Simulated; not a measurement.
# LaBi2O4I, r2SCAN: a self-consistent calculation at fixed positions

Program: an electronic-structure code (development build), plane waves with its own PAW datasets. The cell is disordered. It was generated, and needn't be a real material.

## Input

Lengths are in Å, energies in eV and positions fractional. Keys for the starting density, mixing and convergence are left out.

```yaml
crystal:
  lattice:
    - [6.143313, 0.51779, 0.635156]
    - [-0.453851, 5.484751, 0.780097]
    - [-0.618474, -1.875796, 4.267276]
  atoms:
    - { symbol: La, position: [0.856384, 0.434859, 0.629873] }
    - { symbol: Bi, position: [0.551874, 0.952609, 0.689208] }
    - { symbol: Bi, position: [0.186864, 0.165611, 0.056176] }
    - { symbol: O, position: [0.26221, 0.646127, 0.472801] }
    - { symbol: O, position: [0.469078, 0.630293, 0.945446] }
    - { symbol: O, position: [0.386901, 0.343006, 0.543586] }
    - { symbol: O, position: [0.559033, 0.100862, 0.23642] }
    - { symbol: I, position: [0.889547, 0.854968, 0.260306] }
kpoints:
  mp_grid: { grid: [3, 4, 4], shift: [0.0, 0.5, 0.5] }
magnetization:
  spin_polarized: false
scf:
  occupations: { method: fermi_dirac }
  lower_state_search: "off"
hamiltonian:
  pseudopotentials: { kind: paw }
  xc: r2scan
basis:
  ecutwfc: 500
```

## Result

- Free energy: -40878.5159 eV per cell, -5109.8145 eV per atom (its zero depends on the PAW datasets)
- Energy extrapolated to zero smearing: -40878.4352 eV per cell
- Valence electrons: 82
- k-points at the start of the run: 24
- Spin: not polarised

Electrons near each atom are the smooth valence density's integral over a sphere (radii in Å: La 1.40, Bi 1.40, O 0.95, I 1.40). The spheres may overlap, only waves up to 11 Å⁻¹ are summed, and the values aren't ionic charges.

| Atom | Electrons |
|---|---|
| La 1 | 8.11 |
| Bi 2 | 12.71 |
| Bi 3 | 12.73 |
| O 4 | 5.38 |
| O 5 | 5.38 |
| O 6 | 5.36 |
| O 7 | 5.55 |
| I 8 | 15.18 |

Long-wave Fourier components of the smooth valence density, as the integral over the cell of the density times exp(-iG·r), in electrons:

| h k l | d, Å | Re | Im |
|---|---|---|---|
| 1 0 0 | 6.182 | -6.22 | -0.12 |
| 0 1 0 | 5.374 | 13.2 | 2.05 |
| 0 0 1 | 4.535 | -3.92 | -5.02 |
| 1 -1 0 | 4.060 | 7.57 | 4.23 |
| 1 1 0 | 4.051 | -12.9 | 8.00 |
| 0 1 -1 | 4.006 | 3.88 | 4.81 |
| 1 0 -1 | 3.783 | 2.11 | 8.72 |
| 1 0 1 | 3.542 | 3.61 | -19.0 |
| 1 1 -1 | 3.457 | -16.9 | -9.82 |
| 1 -1 1 | 3.275 | 6.33 | -15.0 |
| 0 1 1 | 3.098 | 8.13 | -12.0 |
| 2 0 0 | 3.091 | 5.43 | 7.21 |
| 1 -1 -1 | 2.825 | 18.1 | 13.5 |
| 1 1 1 | 2.718 | 12.4 | -14.9 |

This state isn't known to be the ground state.
